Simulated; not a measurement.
# Ag4La6, PBE: a self-consistent calculation at fixed positions

Program: an electronic-structure code (development build), plane waves with its own PAW datasets. The cell is a known structure type with other elements put in, at an estimated volume. It was generated, and needn't be a real material.

## Input

Lengths are in Å, energies in eV and positions fractional. Keys for the starting density, mixing and convergence are left out.

```yaml
crystal:
  lattice:
    - [4.532887, 4.642048, 0.0]
    - [4.532887, -4.642048, 0.0]
    - [2.394289, 0.0, -8.806367]
  atoms:
    - { symbol: Ag, position: [0.8777, 0.31344, 0.8396] }
    - { symbol: Ag, position: [0.68656, 0.1223, 0.6604] }
    - { symbol: Ag, position: [0.1223, 0.68656, 0.1604] }
    - { symbol: Ag, position: [0.31344, 0.8777, 0.3396] }
    - { symbol: La, position: [0.75921, 0.66429, 0.51484] }
    - { symbol: La, position: [0.33571, 0.24079, 0.98516] }
    - { symbol: La, position: [0.24079, 0.33571, 0.48516] }
    - { symbol: La, position: [0.66429, 0.75921, 0.01484] }
    - { symbol: La, position: [0.16063, 0.83937, 0.75] }
    - { symbol: La, position: [0.83937, 0.16063, 0.25] }
kpoints:
  mp_grid: { grid: [3, 3, 2], shift: [0.5, 0.5, 0.5] }
magnetization:
  spin_polarized: false
scf:
  occupations: { method: fermi_dirac, width: 0.0256 }
  lower_state_search: "off"
hamiltonian:
  pseudopotentials: { kind: paw }
  xc: pbe
basis:
  ecutwfc: 420
```

## Result

- Free energy: -67862.1978 eV per cell, -6786.2198 eV per atom (its zero depends on the PAW datasets)
- Energy extrapolated to zero smearing: -67862.1776 eV per cell
- Valence electrons: 142
- k-points at the start of the run: 6
- Spin: not polarised

Electrons near each atom are the smooth valence density's integral over a sphere (radii in Å: Ag 1.40, La 1.40). The spheres may overlap, only waves up to 11 Å⁻¹ are summed, and the values aren't ionic charges.

| Atom | Electrons |
|---|---|
| Ag 1 | 17.98 |
| Ag 2 | 17.98 |
| Ag 3 | 17.98 |
| Ag 4 | 17.98 |
| La 5 | 8.10 |
| La 6 | 8.10 |
| La 7 | 8.10 |
| La 8 | 8.10 |
| La 9 | 8.12 |
| La 10 | 8.12 |

Long-wave Fourier components of the smooth valence density, as its integral over the cell times exp(-iG·r), in electrons:

| h k l | d, Å | Re | Im |
|---|---|---|---|
| 0 1 0 | 6.367 | 12.8 | 0.00 |
| 1 0 0 | 6.367 | 12.8 | 0.00 |
| 0 1 1 | 5.702 | 21.9 | 0.00 |
| 1 0 1 | 5.702 | -21.9 | 0.00 |
| 0 1 -1 | 4.747 | -43.3 | 0.00 |
| 1 0 -1 | 4.747 | 43.3 | 0.00 |
| 1 -1 0 | 4.642 | -42.0 | 0.00 |
| 0 0 2 | 4.403 | -14.3 | 0.00 |
| 1 1 0 | 4.374 | 12.5 | 0.00 |
| 1 -1 1 | 4.106 | -8.02 | 0.00 |
| 1 -1 -1 | 4.106 | 8.02 | 0.00 |
| 0 1 2 | 3.996 | -5.47 | 0.00 |
| 1 0 2 | 3.996 | -5.47 | 0.00 |
| 1 1 2 | 3.613 | 9.24 | 0.00 |

This state isn't known to be the ground state.
